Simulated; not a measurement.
# O4Br2Cd2Bi2, PBE: a self-consistent calculation at fixed positions

Program: an electronic-structure code (development build), plane waves with its own PAW datasets. The cell is a slab in vacuum. It was generated, and needn't be a real material.

## Input

Lengths are in Å, energies in eV and positions fractional. Keys for the starting density, mixing and convergence are left out.

```yaml
crystal:
  lattice:
    - [6.178146, 0.0, 0.0]
    - [-0.108755, -4.210873, 0.0]
    - [0.0, 0.0, 23.13145762]
  atoms:
    - { symbol: O, position: [0.411245, 0.221554, 0.45132438] }
    - { symbol: O, position: [0.28884, 0.73893, 0.55666462] }
    - { symbol: O, position: [0.257682, 0.204991, 0.62464619] }
    - { symbol: O, position: [0.442844, 0.732939, 0.36746495] }
    - { symbol: Br, position: [0.933185, 0.808002, 0.4435959] }
    - { symbol: Br, position: [0.783503, 0.242607, 0.55329529] }
    - { symbol: Cd, position: [0.500825, 0.697577, 0.47512156] }
    - { symbol: Cd, position: [0.164056, 0.209755, 0.53226295] }
    - { symbol: Bi, position: [0.272976, 0.248975, 0.37428488] }
    - { symbol: Bi, position: [0.452484, 0.723381, 0.63253505] }
kpoints:
  mp_grid: { grid: [3, 4, 1], shift: [0.0, 0.5, 0.0] }
magnetization:
  spin_polarized: false
scf:
  occupations: { method: fermi_dirac }
  lower_state_search: "off"
hamiltonian:
  pseudopotentials: { kind: paw }
  xc: pbe
efield:
  axis: 3
  dipole_correction: true
  amplitude: 0.109
basis:
  ecutwfc: 420
```

## Result

- Free energy: -49135.6878 eV per cell, -4913.5688 eV per atom (its zero depends on the PAW datasets)
- Energy extrapolated to zero smearing: -49135.6876 eV per cell
- Valence electrons: 108
- k-points at the start of the run: 6
- Spin: not polarised

Electrons near each atom are the smooth valence density's integral over a sphere (radii in Å: O 0.95, Br 1.40, Cd 1.40, Bi 1.40). The spheres may overlap, only waves up to 11 Å⁻¹ are summed, and the values aren't ionic charges.

| Atom | Electrons |
|---|---|
| O 1 | 5.70 |
| O 2 | 5.65 |
| O 3 | 5.49 |
| O 4 | 5.49 |
| Br 5 | 6.07 |
| Br 6 | 6.15 |
| Cd 7 | 18.66 |
| Cd 8 | 18.80 |
| Bi 9 | 12.78 |
| Bi 10 | 12.69 |

Long-wave Fourier components of the smooth valence density, as its integral over the cell times exp(-iG·r), in electrons:

| h k l | d, Å | Re | Im |
|---|---|---|---|
| 0 0 1 | 23.131 | -92.0 | 1.24 |
| 0 0 2 | 11.566 | 53.7 | -1.89 |
| 0 0 3 | 7.710 | -15.5 | 1.90 |
| 1 0 0 | 6.176 | -27.6 | -39.4 |
| 1 0 1 | 5.967 | 21.1 | 32.3 |
| 1 0 -1 | 5.967 | 21.5 | 31.0 |
| 0 0 4 | 5.783 | -4.11 | -1.73 |
| 1 0 2 | 5.448 | -8.36 | -17.4 |
| 1 0 -2 | 5.448 | -5.58 | -9.96 |
| 1 0 3 | 4.820 | -0.19 | 5.92 |
| 1 0 -3 | 4.820 | -10.7 | -13.0 |
| 0 0 5 | 4.626 | 1.87 | 1.73 |
| 1 0 4 | 4.221 | -1.81 | -5.43 |
| 1 0 -4 | 4.221 | 18.0 | 26.4 |

This state isn't known to be the ground state.
